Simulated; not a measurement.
# Pd4Sn2Mn2, a composed functional: a self-consistent calculation at fixed positions

Program: an electronic-structure code (development build), plane waves with its own PAW datasets. The cell is strained, with displaced atoms. It was generated, and needn't be a real material.

## Input

Lengths are in Å, energies in eV and positions fractional. Keys for the starting density, mixing and convergence are left out.

```yaml
crystal:
  lattice:
    - [-3.179062, 0.018295, 3.134073]
    - [3.307222, -0.004331, 3.262233]
    - [-0.022626, 6.52189, 0.013963]
  atoms:
    - { symbol: Pd, position: [0.993214, 0.007835, 0.498078] }
    - { symbol: Pd, position: [0.473313, 0.490435, 0.997373] }
    - { symbol: Sn, position: [0.992057, 0.519715, 0.738893] }
    - { symbol: Sn, position: [0.500809, 0.002183, 0.255029] }
    - { symbol: Mn, position: [0.010512, 0.505591, 0.261746] }
    - { symbol: Mn, position: [0.494887, 0.992245, 0.763441] }
    - { symbol: Pd, position: [0.008871, 0.000602, 0.999198] }
    - { symbol: Pd, position: [0.514238, 0.503034, 0.501411] }
kpoints:
  mp_grid: { grid: [4, 4, 3], shift: [0.0, 0.5, 0.0] }
magnetization:
  spin_polarized: false
scf:
  occupations: { method: fermi_dirac }
  lower_state_search: "off"
hamiltonian:
  pseudopotentials: { kind: paw }
  xc: { exchange: { slater: 0.32, pbe: 0.68 }, correlation: lyp }
basis:
  ecutwfc: 420
```

## Result

- Free energy: -47304.6118 eV per cell, -5913.0765 eV per atom (its zero depends on the PAW datasets)
- Energy extrapolated to zero smearing: -47304.3012 eV per cell
- Valence electrons: 130
- k-points at the start of the run: 24
- Spin: not polarised

Electrons near each atom are the smooth valence density's integral over a sphere (radii in Å: Pd 1.40, Sn 1.40, Mn 1.40). The spheres may overlap, only waves up to 11 Å⁻¹ are summed, and the values aren't ionic charges.

| Atom | Electrons |
|---|---|
| Pd 1 | 17.35 |
| Pd 2 | 17.31 |
| Sn 3 | 12.34 |
| Sn 4 | 12.32 |
| Mn 5 | 14.21 |
| Mn 6 | 14.21 |
| Pd 7 | 17.31 |
| Pd 8 | 17.37 |

Long-wave Fourier components of the smooth valence density, as its integral over the cell times exp(-iG·r), in electrons:

| h k l | d, Å | Re | Im |
|---|---|---|---|
| 0 0 1 | 6.522 | -1.09 | 0.27 |
| 0 1 0 | 4.645 | 0.09 | 0.86 |
| 1 0 0 | 4.464 | 0.20 | -1.98 |
| 0 1 -1 | 3.787 | 3.75 | -4.23 |
| 0 1 1 | 3.780 | 0.78 | 3.19 |
| 1 0 1 | 3.697 | -2.86 | -9.33 |
| 1 0 -1 | 3.670 | -1.29 | -0.17 |
| 0 0 2 | 3.261 | 10.8 | 3.43 |
| 1 -1 0 | 3.241 | 10.3 | -0.10 |
| 1 1 0 | 3.196 | 9.92 | 1.65 |
| 1 -1 1 | 2.911 | 2.13 | 0.83 |
| 1 -1 -1 | 2.894 | -0.77 | 0.13 |
| 1 1 1 | 2.875 | 1.82 | 3.22 |
| 1 1 -1 | 2.865 | -0.95 | 2.76 |

This state isn't known to be the ground state.
